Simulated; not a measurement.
# Ce2Cr2Ge6, a composed functional: a self-consistent calculation at fixed positions

Program: an electronic-structure code (development build), plane waves with its own PAW datasets. The cell matches entry 4002000 of the Crystallography Open Database, at 1.026 times its volume per atom.

## Input

Lengths are in Å, energies in eV and positions fractional. Keys for the starting density, mixing and convergence are left out.

```yaml
crystal:
  lattice:
    - [6.2031137, 0.0, 0.0]
    - [-3.10155685, 5.37205785, 0.0]
    - [0.0, 0.0, 5.77161906]
  atoms:
    - { symbol: Ce, position: [0.3333, 0.6667, 0.75] }
    - { symbol: Ce, position: [0.6666, 0.3333, 0.25] }
    - { symbol: Cr, position: [0.0, 0.0, 0.0] }
    - { symbol: Cr, position: [0.0, 0.0, 0.5] }
    - { symbol: Ge, position: [0.19308, 0.3862, 0.25] }
    - { symbol: Ge, position: [0.80688, 0.19308, 0.75] }
    - { symbol: Ge, position: [0.6138, 0.80688, 0.25] }
    - { symbol: Ge, position: [0.80692, 0.6138, 0.75] }
    - { symbol: Ge, position: [0.19312, 0.80692, 0.25] }
    - { symbol: Ge, position: [0.3862, 0.19312, 0.75] }
kpoints:
  mp_grid: { grid: [4, 4, 3], shift: [0.0, 0.0, 0.5] }
magnetization:
  spin_polarized: false
scf:
  occupations: { method: fermi_dirac }
  lower_state_search: "off"
hamiltonian:
  pseudopotentials: { kind: paw }
  xc: { exchange: { b88: 0.1, slater: 0.9 }, correlation: pbe }
basis:
  ecutwfc: 420
```

## Result

- Free energy: -44490.8660 eV per cell, -4449.0866 eV per atom (its zero depends on the PAW datasets)
- Energy extrapolated to zero smearing: -44490.6030 eV per cell
- Valence electrons: 136
- k-points at the start of the run: 20
- Spin: not polarised

Electrons near each atom are the smooth valence density's integral over a sphere (radii in Å: Ce 1.40, Cr 1.40, Ge 1.40). The spheres may overlap, only waves up to 11 Å⁻¹ are summed, and the values aren't ionic charges.

| Atom | Electrons |
|---|---|
| Ce 1 | 9.35 |
| Ce 2 | 9.35 |
| Cr 3 | 13.49 |
| Cr 4 | 13.49 |
| Ge 5 | 13.03 |
| Ge 6 | 13.03 |
| Ge 7 | 13.03 |
| Ge 8 | 13.03 |
| Ge 9 | 13.03 |
| Ge 10 | 13.03 |

Long-wave Fourier components of the smooth valence density, as its integral over the cell times exp(-iG·r), in electrons:

| h k l | d, Å | Re | Im |
|---|---|---|---|
| 0 1 0 | 5.372 | 14.4 | 0.00 |
| 1 0 0 | 5.372 | 14.4 | 0.00 |
| 1 -1 0 | 5.372 | 14.4 | 0.00 |
| 0 1 1 | 3.932 | 15.4 | 0.00 |
| 0 1 -1 | 3.932 | -15.4 | 0.00 |
| 1 0 1 | 3.932 | -15.4 | 0.00 |
| 1 0 -1 | 3.932 | 15.4 | 0.00 |
| 1 -1 1 | 3.932 | 15.4 | 0.00 |
| 1 -1 -1 | 3.932 | -15.4 | 0.00 |
| 1 1 0 | 3.102 | 13.7 | 0.00 |
| 1 -2 0 | 3.102 | 13.7 | 0.00 |
| 2 -1 0 | 3.102 | 13.7 | 0.01 |
| 0 0 2 | 2.886 | -46.6 | 0.00 |
| 0 2 0 | 2.686 | -11.1 | 0.00 |

This state isn't known to be the ground state.
